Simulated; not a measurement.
# Zn8, a composed functional: a self-consistent calculation at fixed positions

Program: an electronic-structure code (development build), plane waves with its own PAW datasets. The cell is a known structure type with other elements put in, at an estimated volume. It was generated, and needn't be a real material.

## Input

Lengths are in Å, energies in eV and positions fractional. Keys for the starting density, mixing and convergence are left out.

```yaml
crystal:
  lattice:
    - [4.075823, 0.0, 0.0]
    - [0.0, 4.217351, 0.0]
    - [0.0, 0.0, 5.749992]
  atoms:
    - { symbol: Zn, position: [0.25, 0.208, 0.036] }
    - { symbol: Zn, position: [0.25, 0.292, 0.536] }
    - { symbol: Zn, position: [0.75, 0.792, 0.964] }
    - { symbol: Zn, position: [0.75, 0.708, 0.464] }
    - { symbol: Zn, position: [0.25, 0.842, 0.319] }
    - { symbol: Zn, position: [0.25, 0.658, 0.819] }
    - { symbol: Zn, position: [0.75, 0.158, 0.681] }
    - { symbol: Zn, position: [0.75, 0.342, 0.181] }
kpoints:
  mp_grid: { grid: [5, 4, 3], shift: [0.0, 0.0, 0.0] }
magnetization:
  spin_polarized: false
scf:
  occupations: { method: fermi_dirac }
  lower_state_search: "off"
hamiltonian:
  pseudopotentials: { kind: paw }
  xc: { exchange: r2scan, correlation: pbesol }
basis:
  ecutwfc: 500
```

## Result

- Free energy: -26640.1301 eV per cell, -3330.0163 eV per atom (its zero depends on the PAW datasets)
- Energy extrapolated to zero smearing: -26640.0725 eV per cell
- Valence electrons: 96
- k-points at the start of the run: 18
- Spin: not polarised

Electrons near each atom are the smooth valence density's integral over a sphere (radii in Å: Zn 1.40). The spheres may overlap, only waves up to 11 Å⁻¹ are summed, and the values aren't ionic charges.

| Atom | Electrons |
|---|---|
| Zn 1 | 11.91 |
| Zn 2 | 11.91 |
| Zn 3 | 11.91 |
| Zn 4 | 11.91 |
| Zn 5 | 11.84 |
| Zn 6 | 11.84 |
| Zn 7 | 11.84 |
| Zn 8 | 11.84 |

Long-wave Fourier components of the smooth valence density, as its integral over the cell times exp(-iG·r), in electrons:

| h k l | d, Å | Re | Im |
|---|---|---|---|
| 0 1 1 | 3.401 | 0.86 | 0.00 |
| 0 1 -1 | 3.401 | 0.86 | 0.00 |
| 1 1 0 | 2.931 | -4.32 | 0.00 |
| 1 -1 0 | 2.931 | 4.32 | 0.00 |
| 0 0 2 | 2.875 | 8.40 | 0.00 |
| 1 1 1 | 2.611 | -17.3 | 0.00 |
| 1 1 -1 | 2.611 | 17.3 | 0.00 |
| 1 -1 1 | 2.611 | -17.3 | 0.00 |
| 1 -1 -1 | 2.611 | 17.3 | 0.00 |
| 0 1 2 | 2.376 | -31.0 | 0.00 |
| 0 1 -2 | 2.376 | 31.0 | 0.00 |
| 1 0 2 | 2.349 | 9.39 | 0.00 |
| 1 0 -2 | 2.349 | -9.39 | 0.00 |
| 0 2 0 | 2.109 | -33.5 | 0.00 |

This state isn't known to be the ground state.
